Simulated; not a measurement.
# Ni2Te2, PBE with spin-orbit coupling: a self-consistent calculation at fixed positions

Program: an electronic-structure code (development build), plane waves with its own PAW datasets. The cell matches entry 1537872 of the Crystallography Open Database, at 1.040 times its volume per atom.

## Input

Lengths are in Å, energies in eV and positions fractional. Keys for the starting density, mixing and convergence are left out.

```yaml
crystal:
  lattice:
    - [2.007812, 3.477628, 0.0]
    - [-2.007812, 3.477628, 0.0]
    - [0.0, 0.0, 5.420688]
  atoms:
    - { symbol: Ni, position: [0.0, 0.0, 0.0] }
    - { symbol: Ni, position: [0.0, 0.0, 0.5] }
    - { symbol: Te, position: [0.3333, 0.3334, 0.25] }
    - { symbol: Te, position: [0.6666, 0.6667, 0.75] }
kpoints:
  mp_grid: { grid: [5, 5, 4], shift: [0.0, 0.0, 0.0] }
magnetization:
  noncollinear: true
  spin_orbit: true
scf:
  occupations: { method: fermi_dirac }
hamiltonian:
  pseudopotentials: { kind: paw_fr }
  xc: pbe
basis:
  ecutwfc: 420
```

## Result

- Free energy: -25646.1176 eV per cell, -6411.5294 eV per atom (its zero depends on the PAW datasets)
- Energy extrapolated to zero smearing: -25646.0739 eV per cell
- Valence electrons: 68
- k-points at the start of the run: 27
- Spin: spinor wavefunctions, with every site's spin moment under 0.01 μB

Electrons near each atom are the smooth valence density's integral over a sphere (radii in Å: Ni 1.38, Te 1.40). The spheres may overlap, only waves up to 11 Å⁻¹ are summed, and the values aren't ionic charges.

| Atom | Electrons |
|---|---|
| Ni 1 | 17.64 |
| Ni 2 | 17.64 |
| Te 3 | 14.15 |
| Te 4 | 14.15 |

Long-wave Fourier components of the smooth valence density, as its integral over the cell times exp(-iG·r), in electrons:

| h k l | d, Å | Re | Im |
|---|---|---|---|
| 0 1 0 | 3.478 | 18.5 | 0.00 |
| 1 0 0 | 3.478 | 18.5 | 0.00 |
| 1 1 0 | 3.478 | 18.5 | 0.00 |
| 0 1 1 | 2.927 | -15.8 | 0.00 |
| 0 1 -1 | 2.927 | 15.8 | 0.00 |
| 1 0 1 | 2.927 | -15.8 | 0.00 |
| 1 0 -1 | 2.927 | 15.8 | 0.00 |
| 1 1 1 | 2.927 | 15.8 | 0.00 |
| 1 1 -1 | 2.927 | -15.8 | 0.00 |
| 0 0 2 | 2.710 | 8.85 | 0.00 |
| 0 1 2 | 2.138 | 28.6 | 0.00 |
| 0 1 -2 | 2.138 | 28.6 | 0.00 |
| 1 0 2 | 2.138 | 28.6 | 0.00 |
| 1 0 -2 | 2.138 | 28.6 | 0.00 |

This state isn't known to be the ground state.
